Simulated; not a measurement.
# BaTe, PBEsol with spin-orbit coupling: a self-consistent calculation at fixed positions

Program: an electronic-structure code (development build), plane waves with its own PAW datasets. The cell matches entry 9008602 of the Crystallography Open Database, at 0.996 times its volume per atom.

## Input

Lengths are in Å, energies in eV and positions fractional. Keys for the starting density, mixing and convergence are left out.

```yaml
crystal:
  lattice:
    - [0.0, 3.487863, 3.487863]
    - [3.487863, 0.0, 3.487863]
    - [3.487863, 3.487863, 0.0]
  atoms:
    - { symbol: Ba, position: [0.0, 0.0, 0.0] }
    - { symbol: Te, position: [0.5, 0.5, 0.5] }
kpoints:
  mp_grid: { grid: [5, 5, 5], shift: [0.0, 0.0, 0.0] }
magnetization:
  noncollinear: true
  spin_orbit: true
scf:
  occupations: { method: fermi_dirac }
hamiltonian:
  pseudopotentials: { kind: paw_fr }
  xc: pbesol
basis:
  ecutwfc: 420
```

## Result

- Free energy: -12775.0260 eV per cell, -6387.5130 eV per atom (its zero depends on the PAW datasets)
- Energy extrapolated to zero smearing: -12775.0259 eV per cell
- Valence electrons: 26
- k-points at the start of the run: 10
- Spin: spinor wavefunctions, with every site's spin moment under 0.01 μB

Electrons near each atom are the smooth valence density's integral over a sphere (radii in Å: Ba 1.40, Te 1.40). The spheres may overlap, only waves up to 11 Å⁻¹ are summed, and the values aren't ionic charges.

| Atom | Electrons |
|---|---|
| Ba 1 | 7.34 |
| Te 2 | 14.20 |

Long-wave Fourier components of the smooth valence density, as its integral over the cell times exp(-iG·r), in electrons:

| h k l | d, Å | Re | Im |
|---|---|---|---|
| 0 0 1 | 4.027 | -6.54 | 0.00 |
| 0 1 0 | 4.027 | -6.54 | 0.00 |
| 1 0 0 | 4.027 | -6.54 | 0.00 |
| 1 1 1 | 4.027 | -6.54 | 0.00 |
| 0 1 1 | 3.488 | 15.0 | 0.00 |
| 1 0 1 | 3.488 | 15.0 | 0.00 |
| 1 1 0 | 3.488 | 15.0 | 0.00 |
| 1 2 1 | 2.466 | 9.88 | 0.00 |
| 2 1 1 | 2.466 | 9.88 | 0.00 |
| 0 1 -1 | 2.466 | 9.88 | 0.00 |
| 1 0 -1 | 2.466 | 9.88 | 0.00 |
| 1 1 2 | 2.466 | 9.88 | 0.00 |
| 1 -1 0 | 2.466 | 9.88 | 0.00 |
| 1 1 -1 | 2.103 | -5.04 | 0.00 |

This state isn't known to be the ground state.
